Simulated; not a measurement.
# F2, a composed functional: a self-consistent calculation at fixed positions

Program: an electronic-structure code (development build), plane waves with its own PAW datasets. The system is an isolated atom, molecule or cluster in a periodic box.

## Input

Lengths are in Å, energies in eV and positions fractional. Keys for the starting density, mixing and convergence are left out.

```yaml
crystal:
  lattice:
    - [9.655551, 0.0, 0.0]
    - [0.0, 10.014712, 0.0]
    - [0.0, 0.0, 10.739727]
  atoms:
    - { symbol: F, position: [0.244514, 0.358392, 0.909251] }
    - { symbol: F, position: [0.343613, 0.434852, 0.818086] }
kpoints:
  mp_grid: { grid: [1, 1, 1], shift: [0.0, 0.0, 0.0] }
magnetization:
  spin_polarized: false
scf:
  occupations: { method: fermi_dirac }
  lower_state_search: "off"
hamiltonian:
  pseudopotentials: { kind: paw }
  xc: { exchange: b88, correlation: pbe }
basis:
  ecutwfc: 420
```

## Result

- Free energy: -1614.0003 eV per cell, -807.0002 eV per atom (its zero depends on the PAW datasets)
- Energy extrapolated to zero smearing: -1614.0002 eV per cell
- Valence electrons: 14
- k-points at the start of the run: 1
- Spin: not polarised

Electrons near each atom are the smooth valence density's integral over a sphere (radii in Å: F 0.96). The spheres may overlap, only waves up to 11 Å⁻¹ are summed, and the values aren't ionic charges.

| Atom | Electrons |
|---|---|
| F 1 | 6.42 |
| F 2 | 6.42 |

Long-wave Fourier components of the smooth valence density, as its integral over the cell times exp(-iG·r), in electrons:

| h k l | d, Å | Re | Im |
|---|---|---|---|
| 0 0 1 | 10.740 | 8.59 | 9.91 |
| 0 1 0 | 10.015 | -10.5 | -8.00 |
| 1 0 0 | 9.656 | -3.54 | -12.5 |
| 0 1 1 | 7.324 | -0.86 | -13.2 |
| 0 1 -1 | 7.324 | -11.3 | 2.37 |
| 1 0 1 | 7.180 | 7.26 | -11.1 |
| 1 0 -1 | 7.180 | -9.97 | -4.66 |
| 1 1 0 | 6.951 | -4.11 | 10.5 |
| 1 -1 0 | 6.951 | 10.5 | 7.91 |
| 1 1 1 | 5.835 | -11.7 | 4.17 |
| 1 1 -1 | 5.835 | 4.05 | 7.71 |
| 1 -1 1 | 5.835 | 0.88 | 12.6 |
| 1 -1 -1 | 5.835 | 11.8 | -2.55 |
| 0 0 2 | 5.370 | -1.52 | 10.6 |

This state isn't known to be the ground state.
